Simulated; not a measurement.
# VRh2Sn, PBE: a self-consistent calculation at fixed positions

Program: an electronic-structure code (development build), plane waves with its own PAW datasets. The cell matches entry 1522973 of the Crystallography Open Database, at 1.000 times its volume per atom.

## Input

Lengths are in Å, energies in eV and positions fractional. Keys for the starting density, mixing and convergence are left out.

```yaml
crystal:
  lattice:
    - [0.0, 3.096561, 3.096561]
    - [3.096561, 0.0, 3.096561]
    - [3.096561, 3.096561, 0.0]
  atoms:
    - { symbol: V, position: [0.5, 0.5, 0.5] }
    - { symbol: Rh, position: [0.25, 0.25, 0.25] }
    - { symbol: Rh, position: [0.75, 0.75, 0.75] }
    - { symbol: Sn, position: [0.0, 0.0, 0.0] }
kpoints:
  mp_grid: { grid: [5, 5, 5], shift: [0.0, 0.0, 0.0] }
magnetization:
  spin_polarized: false
scf:
  occupations: { method: methfessel_paxton, width: 0.0566 }
  lower_state_search: "off"
hamiltonian:
  pseudopotentials: { kind: paw }
  xc: pbe
basis:
  ecutwfc: 420
```

## Result

- Free energy: -21743.2768 eV per cell, -5435.8192 eV per atom (its zero depends on the PAW datasets)
- Energy extrapolated to zero smearing: -21743.2750 eV per cell
- Valence electrons: 61
- k-points at the start of the run: 10
- Spin: not polarised

Electrons near each atom are the smooth valence density's integral over a sphere (radii in Å: V 1.40, Rh 1.40, Sn 1.40). The spheres may overlap, only waves up to 11 Å⁻¹ are summed, and the values aren't ionic charges.

| Atom | Electrons |
|---|---|
| V 1 | 12.24 |
| Rh 2 | 16.50 |
| Rh 3 | 16.50 |
| Sn 4 | 12.62 |

Long-wave Fourier components of the smooth valence density, as the integral over the cell of the density times exp(-iG·r), in electrons:

| h k l | d, Å | Re | Im |
|---|---|---|---|
| 0 1 1 | 3.097 | -5.19 | 0.00 |
| 1 0 1 | 3.097 | -5.19 | 0.00 |
| 1 1 0 | 3.097 | -5.19 | 0.00 |
| 0 1 -1 | 2.190 | 27.3 | 0.00 |
| 1 0 -1 | 2.190 | 27.3 | 0.00 |
| 1 1 2 | 2.190 | 27.3 | 0.00 |
| 1 2 1 | 2.190 | 27.3 | 0.00 |
| 1 -1 0 | 2.190 | 27.3 | 0.00 |
| 2 1 1 | 2.190 | 27.3 | 0.00 |
| 1 1 -1 | 1.867 | -0.46 | 0.00 |
| 1 2 0 | 1.867 | -0.46 | 0.00 |
| 2 1 0 | 1.867 | -0.46 | 0.00 |
| 2 2 1 | 1.867 | -0.46 | 0.00 |
| 0 1 2 | 1.867 | -0.46 | 0.00 |

This state isn't known to be the ground state.
